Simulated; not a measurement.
# Mn3O8Cd2F, PBE: a self-consistent calculation at fixed positions

Program: an electronic-structure code (development build), plane waves with its own PAW datasets. The cell is a crystal's, with a point defect. It was generated, and needn't be a real material.

## Input

Lengths are in Å, energies in eV and positions fractional. Keys for the starting density, mixing and convergence are left out.

```yaml
crystal:
  lattice:
    - [0.016933, 6.115278, 0.013333]
    - [5.646865, -3.041887, -0.003816]
    - [1.721623, -0.00587, -4.869742]
  atoms:
    - { symbol: Mn, position: [0.255105, 0.988213, 0.994237] }
    - { symbol: Mn, position: [0.731489, 0.001365, 0.004042] }
    - { symbol: O, position: [0.093555, 0.172122, 0.09702] }
    - { symbol: O, position: [0.922928, 0.846733, 0.905047] }
    - { symbol: Mn, position: [0.999809, 0.982224, 0.485762] }
    - { symbol: O, position: [0.32302, 0.183529, 0.588419] }
    - { symbol: O, position: [0.154979, 0.823476, 0.394456] }
    - { symbol: O, position: [0.675065, 0.819331, 0.388289] }
    - { symbol: O, position: [0.865864, 0.176751, 0.631975] }
    - { symbol: Cd, position: [0.710929, 0.433003, 0.353858] }
    - { symbol: Cd, position: [0.254063, 0.54248, 0.653967] }
    - { symbol: O, position: [0.60494, 0.21208, 0.063151] }
    - { symbol: O, position: [0.397967, 0.787679, 0.917719] }
    - { symbol: F, position: [0.181325, 0.477857, 0.193537] }
kpoints:
  mp_grid: { grid: [4, 4, 4], shift: [0.5, 0.0, 0.0] }
magnetization:
  spin_polarized: false
scf:
  occupations: { method: fermi_dirac }
  lower_state_search: "off"
hamiltonian:
  pseudopotentials: { kind: paw }
  xc: pbe
basis:
  ecutwfc: 420
```

## Result

- Free energy: -33545.0260 eV per cell, -2396.0733 eV per atom (its zero depends on the PAW datasets)
- Energy extrapolated to zero smearing: -33544.7397 eV per cell
- Valence electrons: 140
- k-points at the start of the run: 32
- Spin: not polarised

Electrons near each atom are the smooth valence density's integral over a sphere (radii in Å: Mn 1.40, O 0.95, Cd 1.40, F 0.96). The spheres may overlap, only waves up to 11 Å⁻¹ are summed, and the values aren't ionic charges.

| Atom | Electrons |
|---|---|
| Mn 1 | 15.13 |
| Mn 2 | 15.37 |
| O 3 | 5.58 |
| O 4 | 5.62 |
| Mn 5 | 15.45 |
| O 6 | 5.58 |
| O 7 | 5.63 |
| O 8 | 5.60 |
| O 9 | 5.59 |
| Cd 10 | 18.50 |
| Cd 11 | 18.52 |
| O 12 | 5.55 |
| O 13 | 5.51 |
| F 14 | 6.60 |

Long-wave Fourier components of the smooth valence density, as its integral over the cell times exp(-iG·r), in electrons:

| h k l | d, Å | Re | Im |
|---|---|---|---|
| 0 1 0 | 5.333 | 17.8 | -1.58 |
| 1 0 0 | 5.320 | 11.6 | -7.35 |
| 1 -1 0 | 5.290 | 4.20 | 5.08 |
| 0 0 1 | 4.871 | -2.95 | -5.98 |
| 0 1 1 | 4.399 | 20.7 | 4.30 |
| 1 -1 -1 | 3.929 | 7.44 | 5.29 |
| 1 0 1 | 3.924 | 9.05 | -1.27 |
| 1 0 -1 | 3.333 | -28.3 | -1.03 |
| 1 -1 1 | 3.315 | -30.2 | 3.31 |
| 0 1 -1 | 3.117 | 29.5 | -3.67 |
| 1 1 0 | 3.083 | 22.5 | 7.61 |
| 1 -2 0 | 3.065 | 26.1 | -7.63 |
| 2 -1 0 | 3.058 | 21.3 | 5.69 |
| 1 1 1 | 3.026 | -29.4 | 0.18 |

This state isn't known to be the ground state.
